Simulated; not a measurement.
# Ni2P2, PBE +U: a self-consistent calculation at fixed positions

Program: an electronic-structure code (development build), plane waves with its own PAW datasets. The cell is a known structure type with other elements put in, at an estimated volume. It was generated, and needn't be a real material.

## Input

Lengths are in Å, energies in eV and positions fractional. Keys for the starting density, mixing and convergence are left out.

```yaml
crystal:
  lattice:
    - [2.43856507, 2.43856507, 0.0]
    - [-2.43856507, 2.43856507, 0.0]
    - [0.0, 0.0, 4.87713015]
  atoms:
    - { symbol: Ni, position: [0.0, 0.0, 0.0], spin: 3.0 }
    - { symbol: Ni, position: [0.5, 0.5, 0.5], spin: 3.0 }
    - { symbol: P, position: [0.0, 0.0, 0.5] }
    - { symbol: P, position: [0.5, 0.5, 0.0] }
kpoints:
  mp_grid: { grid: [5, 5, 4], shift: [0.0, 0.0, 0.0] }
magnetization:
  spin_polarized: true
scf:
  occupations: { method: fermi_dirac, width: 0.0307 }
hamiltonian:
  pseudopotentials: { kind: paw }
  xc: pbe
  hubbard:
    projectors: all-electron-ortho-atomic
    sites: [{ species: Ni, l: d, u_eff: 6.18 }]
basis:
  ecutwfc: 420
```

## Result

- Free energy: -13185.6681 eV per cell, -3296.4170 eV per atom (its zero depends on the PAW datasets)
- Energy extrapolated to zero smearing: -13185.6649 eV per cell
- Valence electrons: 46
- k-points at the start of the run: 51 (the crystal's symmetry wasn't imposed)
- Spin: collinear
- Total spin moment of the cell: about 1.2 μB

Electrons near each atom are the smooth valence density's integral over a sphere (radii in Å: Ni 1.38, P 1.39). The spheres may overlap, only waves up to 11 Å⁻¹ are summed, and the values aren't ionic charges. The spin moments are the program's own, from other spheres that don't overlap.

| Atom | Electrons | Spin moment, μB |
|---|---|---|
| Ni 1 | 17.67 | 0.80 |
| Ni 2 | 17.68 | 0.79 |
| P 3 | 4.52 | -0.06 |
| P 4 | 4.59 | -0.22 |

Long-wave Fourier components of the smooth valence density, as the integral over the cell of the density times exp(-iG·r), in electrons:

| h k l | d, Å | Re | Im |
|---|---|---|---|
| 0 1 1 | 2.816 | 23.4 | 0.00 |
| 0 1 -1 | 2.816 | 23.4 | 0.00 |
| 1 0 1 | 2.816 | 23.4 | 0.00 |
| 1 0 -1 | 2.816 | 23.4 | 0.00 |
| 0 0 2 | 2.439 | 26.0 | 0.00 |
| 1 1 0 | 2.439 | 26.1 | 0.00 |
| 1 -1 0 | 2.439 | 26.1 | 0.00 |
| 1 1 1 | 2.181 | 0.04 | 0.00 |
| 1 1 -1 | 2.181 | 0.04 | 0.00 |
| 1 -1 1 | 2.181 | 0.04 | 0.00 |
| 1 -1 -1 | 2.181 | 0.04 | 0.00 |
| 0 1 2 | 1.991 | -0.09 | 0.00 |
| 0 1 -2 | 1.991 | -0.09 | 0.00 |
| 1 0 2 | 1.991 | -0.09 | 0.00 |

This state isn't known to be the ground state.
